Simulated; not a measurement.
# SeH2, PBE: a self-consistent calculation at fixed positions

Program: an electronic-structure code (development build), plane waves with its own PAW datasets. The system is an isolated atom, molecule or cluster in a periodic box.

## Input

Lengths are in Å, energies in eV and positions fractional. Keys for the starting density, mixing and convergence are left out.

```yaml
crystal:
  lattice:
    - [13.875233, 0.0, 0.0]
    - [0.0, 13.416895, 0.0]
    - [0.0, 0.0, 12.260803]
  atoms:
    - { symbol: Se, position: [0.535432439, 0.444452988, 0.513638812] }
    - { symbol: H, position: [0.57022857, 0.555547012, 0.493951331] }
    - { symbol: H, position: [0.42977143, 0.466162509, 0.486361188] }
kpoints:
  mp_grid: { grid: [1, 1, 1], shift: [0.0, 0.0, 0.0] }
magnetization:
  spin_polarized: false
scf:
  occupations: { method: fermi_dirac, width: 0.049 }
  lower_state_search: "off"
hamiltonian:
  pseudopotentials: { kind: paw }
  xc: pbe
basis:
  ecutwfc: 420
```

## Result

- Free energy: -5500.5384 eV per cell, -1833.5128 eV per atom (its zero depends on the PAW datasets)
- Energy extrapolated to zero smearing: -5500.5384 eV per cell
- Valence electrons: 18
- k-points at the start of the run: 1
- Spin: not polarised

Electrons near each atom are the smooth valence density's integral over a sphere (radii in Å: Se 1.40, H 0.66). The spheres may overlap, only waves up to 11 Å⁻¹ are summed, and the values aren't ionic charges.

| Atom | Electrons |
|---|---|
| Se 1 | 15.10 |
| H 2 | 0.62 |
| H 3 | 0.65 |

Long-wave Fourier components of the smooth valence density, as its integral over the cell times exp(-iG·r), in electrons:

| h k l | d, Å | Re | Im |
|---|---|---|---|
| 1 0 0 | 13.875 | -17.1 | 3.48 |
| 0 1 0 | 13.417 | -16.6 | -5.26 |
| 0 0 1 | 12.261 | -17.4 | 1.22 |
| 1 1 0 | 9.645 | 16.7 | 1.85 |
| 1 -1 0 | 9.645 | 14.7 | -8.21 |
| 1 0 1 | 9.188 | 16.2 | -4.54 |
| 1 0 -1 | 9.188 | 16.8 | -2.19 |
| 0 1 1 | 9.051 | 16.4 | 3.95 |
| 0 1 -1 | 9.051 | 15.6 | 6.21 |
| 1 1 1 | 7.581 | -16.3 | -0.60 |
| 1 1 -1 | 7.581 | -16.0 | -2.97 |
| 1 -1 1 | 7.581 | -13.6 | 8.93 |
| 1 -1 -1 | 7.581 | -14.9 | 6.94 |
| 2 0 0 | 6.938 | 14.5 | -6.38 |

This state isn't known to be the ground state.
